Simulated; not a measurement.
# RhPd3N, PBE with spin-orbit coupling: a self-consistent calculation at fixed positions

Program: an electronic-structure code (development build), plane waves with its own PAW datasets. The cell is a known structure type with other elements put in, then strained and with its atoms displaced. It was generated, and needn't be a real material.

## Input

Lengths are in Å, energies in eV and positions fractional. Keys for the starting density, mixing and convergence are left out.

```yaml
crystal:
  lattice:
    - [3.929594, -0.001312, 0.050272]
    - [-0.001312, 3.969695, 0.07469]
    - [0.050272, 0.07469, 4.107457]
  atoms:
    - { symbol: Rh, position: [0.997532, 0.007765, 0.00725], spin: 1, spin_axis: [0.01224, 0.01818, 0.99976] }
    - { symbol: Pd, position: [0.015684, 0.484158, 0.509226], spin: 1, spin_axis: [0.01224, 0.01818, 0.99976] }
    - { symbol: Pd, position: [0.515671, 0.987544, 0.471961], spin: 1, spin_axis: [0.01224, 0.01818, 0.99976] }
    - { symbol: Pd, position: [0.479336, 0.515162, 0.99565], spin: 1, spin_axis: [0.01224, 0.01818, 0.99976] }
    - { symbol: "N", position: [0.471015, 0.502019, 0.51068] }
kpoints:
  mp_grid: { grid: [5, 5, 5], shift: [0.5, 0.5, 0.5] }
magnetization:
  noncollinear: true
  spin_orbit: true
scf:
  occupations: { method: fermi_dirac, width: 0.02 }
hamiltonian:
  pseudopotentials: { kind: paw_fr }
  xc: pbe
basis:
  ecutwfc: 420
```

## Result

- Free energy: -27710.4484 eV per cell, -5542.0897 eV per atom (its zero depends on the PAW datasets)
- Energy extrapolated to zero smearing: -27710.4442 eV per cell
- Valence electrons: 76
- k-points at the start of the run: 125
- Spin: spinor wavefunctions, with every site's spin moment under 0.01 μB

Electrons near each atom are the smooth valence density's integral over a sphere (radii in Å: Rh 1.40, Pd 1.40, N 1.02). The spheres may overlap, only waves up to 11 Å⁻¹ are summed, and the values aren't ionic charges.

| Atom | Electrons |
|---|---|
| Rh 1 | 16.15 |
| Pd 2 | 17.91 |
| Pd 3 | 17.73 |
| Pd 4 | 17.63 |
| N 5 | 5.27 |

Long-wave Fourier components of the smooth valence density, as its integral over the cell times exp(-iG·r), in electrons:

| h k l | d, Å | Re | Im |
|---|---|---|---|
| 0 0 1 | 4.104 | -4.58 | -1.60 |
| 0 1 0 | 3.968 | -4.69 | 0.45 |
| 1 0 0 | 3.929 | -4.59 | -2.29 |
| 0 1 1 | 2.907 | 2.56 | -2.87 |
| 1 0 1 | 2.874 | 2.43 | 0.92 |
| 1 0 -1 | 2.803 | 1.70 | -2.25 |
| 0 1 -1 | 2.801 | 2.14 | 4.29 |
| 1 -1 0 | 2.794 | 2.21 | 7.80 |
| 1 1 0 | 2.790 | 2.10 | 0.79 |
| 1 1 1 | 2.356 | 33.1 | 0.54 |
| 1 -1 -1 | 2.318 | 31.9 | -2.40 |
| 1 -1 1 | 2.301 | 31.8 | -0.22 |
| 1 1 -1 | 2.262 | 31.6 | -1.63 |
| 0 0 2 | 2.052 | 31.5 | 1.26 |

This state isn't known to be the ground state.
